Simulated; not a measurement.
# Bi2O4HoBr, PBE: a self-consistent calculation at fixed positions

Program: an electronic-structure code (development build), plane waves with its own PAW datasets. The cell is strained, with displaced atoms. It was generated, and needn't be a real material.

## Input

Lengths are in Å, energies in eV and positions fractional. Keys for the starting density, mixing and convergence are left out.

```yaml
crystal:
  lattice:
    - [3.837658, -0.195201, -0.09846]
    - [-0.195201, 3.858178, 0.01835]
    - [-0.232865, 0.043399, 8.898411]
  atoms:
    - { symbol: Bi, position: [0.465486, 0.54049, 0.736587] }
    - { symbol: Bi, position: [0.481493, 0.464653, 0.277599] }
    - { symbol: O, position: [0.489687, 0.028934, 0.837289] }
    - { symbol: O, position: [0.062647, 0.494885, 0.857125] }
    - { symbol: O, position: [0.45557, 0.908781, 0.15242] }
    - { symbol: O, position: [0.054, 0.514708, 0.137254] }
    - { symbol: Ho, position: [0.949155, 0.013105, 0.006138] }
    - { symbol: Br, position: [0.036036, 0.009877, 0.499387] }
kpoints:
  mp_grid: { grid: [5, 5, 2], shift: [0.5, 0.5, 0.5] }
magnetization:
  spin_polarized: false
scf:
  occupations: { method: fermi_dirac }
  lower_state_search: "off"
hamiltonian:
  pseudopotentials: { kind: paw }
  xc: pbe
basis:
  ecutwfc: 420
```

## Result

- Free energy: -41164.6161 eV per cell, -5145.5770 eV per atom (its zero depends on the PAW datasets)
- Energy extrapolated to zero smearing: -41164.2745 eV per cell
- Valence electrons: 82
- k-points at the start of the run: 25
- Spin: not polarised

Electrons near each atom are the smooth valence density's integral over a sphere (radii in Å: Bi 1.40, O 0.95, Ho 1.40, Br 1.40). The spheres may overlap, only waves up to 11 Å⁻¹ are summed, and the values aren't ionic charges.

| Atom | Electrons |
|---|---|
| Bi 1 | 13.11 |
| Bi 2 | 12.91 |
| O 3 | 5.76 |
| O 4 | 5.78 |
| O 5 | 5.73 |
| O 6 | 5.74 |
| Ho 7 | 19.07 |
| Br 8 | 6.11 |

Long-wave Fourier components of the smooth valence density, as its integral over the cell times exp(-iG·r), in electrons:

| h k l | d, Å | Re | Im |
|---|---|---|---|
| 0 0 1 | 8.889 | 23.6 | -0.25 |
| 0 0 2 | 4.445 | -5.51 | 0.25 |
| 0 1 0 | 3.843 | -0.01 | 0.86 |
| 1 0 0 | 3.819 | -0.73 | -4.52 |
| 1 0 -1 | 3.576 | 13.2 | 3.51 |
| 0 1 1 | 3.535 | 11.3 | 0.41 |
| 0 1 -1 | 3.520 | 13.1 | 0.46 |
| 1 0 1 | 3.446 | 14.0 | 1.75 |
| 1 0 -2 | 2.973 | 32.5 | 9.45 |
| 0 0 3 | 2.963 | -0.21 | -3.66 |
| 0 1 2 | 2.915 | 33.0 | -3.83 |
| 0 1 -2 | 2.899 | 24.0 | -0.18 |
| 1 -1 0 | 2.857 | 11.9 | 10.3 |
| 1 0 2 | 2.826 | 30.3 | 4.63 |

This state isn't known to be the ground state.
